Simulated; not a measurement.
# K2NaF6Cl, r2SCAN: a self-consistent calculation at fixed positions

Program: an electronic-structure code (development build), plane waves with its own PAW datasets. The cell is a known structure type with other elements put in, then strained and with its atoms displaced. It was generated, and needn't be a real material.

## Input

Lengths are in Å, energies in eV and positions fractional. Keys for the starting density, mixing and convergence are left out.

```yaml
crystal:
  lattice:
    - [0.062703, 4.436403, 4.309253]
    - [4.39633, 0.03003, 4.341925]
    - [4.408572, 4.481317, 0.017789]
  atoms:
    - { symbol: K, position: [0.252825, 0.259709, 0.244] }
    - { symbol: K, position: [0.756069, 0.749779, 0.738512] }
    - { symbol: Na, position: [0.49783, 0.499935, 0.498177] }
    - { symbol: F, position: [0.754496, 0.243547, 0.239445] }
    - { symbol: F, position: [0.235306, 0.755354, 0.242914] }
    - { symbol: F, position: [0.242357, 0.756648, 0.763829] }
    - { symbol: F, position: [0.764596, 0.235131, 0.767296] }
    - { symbol: F, position: [0.235851, 0.246466, 0.753051] }
    - { symbol: F, position: [0.748029, 0.768012, 0.24331] }
    - { symbol: Cl, position: [0.007787, 0.002876, 0.99074] }
kpoints:
  mp_grid: { grid: [4, 4, 4], shift: [0.0, 0.5, 0.5] }
magnetization:
  spin_polarized: false
scf:
  occupations: { method: fermi_dirac, width: 0.0338 }
  lower_state_search: "off"
hamiltonian:
  pseudopotentials: { kind: paw }
  xc: r2scan
basis:
  ecutwfc: 500
```

## Result

- Free energy: -10515.7348 eV per cell, -1051.5735 eV per atom (its zero depends on the PAW datasets)
- Energy extrapolated to zero smearing: -10515.7118 eV per cell
- Valence electrons: 76
- k-points at the start of the run: 32
- Spin: not polarised

Electrons near each atom are the smooth valence density's integral over a sphere (radii in Å: K 1.40, Na 1.40, F 0.96, Cl 1.28). The spheres may overlap, only waves up to 11 Å⁻¹ are summed, and the values aren't ionic charges.

| Atom | Electrons |
|---|---|
| K 1 | 7.78 |
| K 2 | 7.78 |
| Na 3 | 8.43 |
| F 4 | 6.63 |
| F 5 | 6.63 |
| F 6 | 6.63 |
| F 7 | 6.62 |
| F 8 | 6.63 |
| F 9 | 6.62 |
| Cl 10 | 5.86 |

Long-wave Fourier components of the smooth valence density, as its integral over the cell times exp(-iG·r), in electrons:

| h k l | d, Å | Re | Im |
|---|---|---|---|
| 1 1 1 | 5.096 | 1.27 | -0.24 |
| 0 0 1 | 5.067 | -0.52 | 0.07 |
| 0 1 0 | 5.050 | -0.87 | -0.07 |
| 1 0 0 | 4.999 | -0.37 | -0.29 |
| 1 0 1 | 4.443 | 12.0 | 1.06 |
| 0 1 1 | 4.370 | 11.9 | -0.38 |
| 1 1 0 | 4.316 | 11.9 | 0.99 |
| 1 1 2 | 3.143 | 9.61 | 1.78 |
| 0 1 -1 | 3.102 | 9.42 | -1.15 |
| 2 1 1 | 3.091 | 9.48 | -0.88 |
| 1 -1 0 | 3.090 | 9.28 | 1.28 |
| 1 2 1 | 3.089 | 9.37 | 0.40 |
| 1 0 -1 | 3.053 | 9.14 | -1.48 |
| 2 1 2 | 2.681 | -4.82 | -0.17 |

This state isn't known to be the ground state.
